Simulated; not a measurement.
# F9Co3Rb3, r2SCAN +U: a self-consistent calculation at fixed positions

Program: an electronic-structure code (development build), plane waves with its own PAW datasets. The cell is a known structure type with other elements put in, at an estimated volume. It was generated, and needn't be a real material.

## Input

Lengths are in Å, energies in eV and positions fractional. Keys for the starting density, mixing and convergence are left out.

```yaml
crystal:
  lattice:
    - [3.064161, 5.307281, 0.0]
    - [-3.064161, 5.307281, 0.0]
    - [-3.064161, 1.76909, 7.456755]
  atoms:
    - { symbol: F, position: [0.7036, 0.0188, 0.6848] }
    - { symbol: F, position: [0.2776, 0.0188, 0.6848] }
    - { symbol: F, position: [0.7036, 0.5928, 0.6848] }
    - { symbol: F, position: [0.7224, 0.9812, 0.3152] }
    - { symbol: F, position: [0.2964, 0.9812, 0.3152] }
    - { symbol: F, position: [0.2964, 0.4072, 0.3152] }
    - { symbol: Co, position: [0.5, 0.0, 0.5] }
    - { symbol: Rb, position: [0.0, 0.0, 0.0] }
    - { symbol: F, position: [0.5, 0.5, 0.0] }
    - { symbol: F, position: [0.0, 0.5, 0.0] }
    - { symbol: F, position: [0.5, 0.0, 0.0] }
    - { symbol: Co, position: [0.3776, 0.2448, 0.1328] }
    - { symbol: Co, position: [0.6224, 0.7552, 0.8672] }
    - { symbol: Rb, position: [0.2192, 0.5616, 0.6576] }
    - { symbol: Rb, position: [0.7808, 0.4384, 0.3424] }
kpoints:
  mp_grid: { grid: [4, 4, 3], shift: [0.0, 0.5, 0.0] }
magnetization:
  spin_polarized: false
scf:
  occupations: { method: fermi_dirac }
  lower_state_search: "off"
hamiltonian:
  pseudopotentials: { kind: paw }
  xc: r2scan
  hubbard:
    projectors: atomic
    sites: [{ species: Co, l: d, u: 2.78, j: 0.7 }]
basis:
  ecutwfc: 500
```

## Result

- Free energy: -32520.4635 eV per cell, -2168.0309 eV per atom (its zero depends on the PAW datasets)
- Energy extrapolated to zero smearing: -32520.2248 eV per cell
- Valence electrons: 141
- k-points at the start of the run: 16
- Spin: not polarised

Electrons near each atom are the smooth valence density's integral over a sphere (radii in Å: F 0.96, Co 1.39, Rb 1.40). The spheres may overlap, only waves up to 11 Å⁻¹ are summed, and the values aren't ionic charges.

| Atom | Electrons |
|---|---|
| F 1 | 6.72 |
| F 2 | 6.72 |
| F 3 | 6.72 |
| F 4 | 6.72 |
| F 5 | 6.72 |
| F 6 | 6.72 |
| Co 7 | 16.60 |
| Rb 8 | 7.46 |
| F 9 | 6.73 |
| F 10 | 6.73 |
| F 11 | 6.73 |
| Co 12 | 16.63 |
| Co 13 | 16.63 |
| Rb 14 | 7.45 |
| Rb 15 | 7.45 |

Eigenvalues of the Hubbard occupation matrices (for one spin):

- Co 7 3d: 0.41 0.41 1.00 1.00 1.00
- Co 12 3d: 0.41 0.41 1.00 1.00 1.00
- Co 13 3d: 0.41 0.41 1.00 1.00 1.00

Long-wave Fourier components of the smooth valence density, as its integral over the cell times exp(-iG·r), in electrons:

| h k l | d, Å | Re | Im |
|---|---|---|---|
| 0 0 1 | 7.457 | 8.90 | 0.00 |
| 0 1 1 | 5.164 | -43.6 | 0.00 |
| 1 0 0 | 5.164 | -43.6 | 0.00 |
| 1 1 0 | 5.164 | -43.6 | 0.00 |
| 0 1 0 | 4.795 | 18.7 | 0.00 |
| 1 0 -1 | 4.795 | 18.7 | 0.00 |
| 1 1 1 | 4.795 | 18.7 | 0.00 |
| 0 1 2 | 3.850 | -13.5 | 0.00 |
| 1 0 1 | 3.850 | -13.5 | 0.00 |
| 1 1 -1 | 3.850 | -13.5 | 0.00 |
| 0 0 2 | 3.728 | 5.33 | 0.00 |
| 0 1 -1 | 3.421 | 11.9 | 0.00 |
| 1 0 -2 | 3.421 | 11.9 | 0.00 |
| 1 1 2 | 3.421 | 11.9 | 0.00 |

This state isn't known to be the ground state.
